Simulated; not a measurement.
# OH2, r2SCAN: a self-consistent calculation at fixed positions

Program: an electronic-structure code (development build), plane waves with its own PAW datasets. The system is an isolated atom, molecule or cluster in a periodic box.

## Input

Lengths are in Å, energies in eV and positions fractional. Keys for the starting density, mixing and convergence are left out.

```yaml
crystal:
  lattice:
    - [9.942259, 0.0, 0.0]
    - [0.0, 10.578236, 0.0]
    - [0.0, 0.0, 9.150547]
  atoms:
    - { symbol: O, position: [0.541635615, 0.508910062, 0.498022385] }
    - { symbol: H, position: [0.507399291, 0.430806899, 0.501977615] }
    - { symbol: H, position: [0.458364385, 0.569193101, 0.499428808] }
kpoints:
  mp_grid: { grid: [1, 1, 1], shift: [0.0, 0.0, 0.0] }
magnetization:
  spin_polarized: false
scf:
  occupations: { method: fixed }
  lower_state_search: "off"
hamiltonian:
  pseudopotentials: { kind: paw }
  xc: r2scan
basis:
  ecutwfc: 500
```

## Result

- Free energy: -600.0795 eV per cell, -200.0265 eV per atom (its zero depends on the PAW datasets)
- Valence electrons: 8
- k-points at the start of the run: 1
- Spin: not polarised

Electrons near each atom are the smooth valence density's integral over a sphere (radii in Å: O 0.95, H 0.66). The spheres may overlap, only waves up to 11 Å⁻¹ are summed, and the values aren't ionic charges.

| Atom | Electrons |
|---|---|
| O 1 | 5.98 |
| H 2 | 1.27 |
| H 3 | 0.87 |

Long-wave Fourier components of the smooth valence density, as its integral over the cell times exp(-iG·r), in electrons:

| h k l | d, Å | Re | Im |
|---|---|---|---|
| 0 1 0 | 10.578 | -7.64 | 0.37 |
| 1 0 0 | 9.942 | -7.48 | 1.52 |
| 0 0 1 | 9.150 | -7.64 | -0.07 |
| 1 1 0 | 7.245 | 7.12 | -1.81 |
| 1 -1 0 | 7.245 | 7.17 | -1.15 |
| 0 1 1 | 6.921 | 7.31 | -0.28 |
| 0 1 -1 | 6.921 | 7.29 | -0.42 |
| 1 0 1 | 6.733 | 7.16 | -1.38 |
| 1 0 -1 | 6.733 | 7.13 | -1.52 |
| 1 1 1 | 5.680 | -6.83 | 1.66 |
| 1 1 -1 | 5.680 | -6.79 | 1.80 |
| 1 -1 1 | 5.680 | -6.87 | 1.03 |
| 1 -1 -1 | 5.680 | -6.84 | 1.16 |
| 0 2 0 | 5.289 | 6.68 | -0.67 |

This state isn't known to be the ground state.
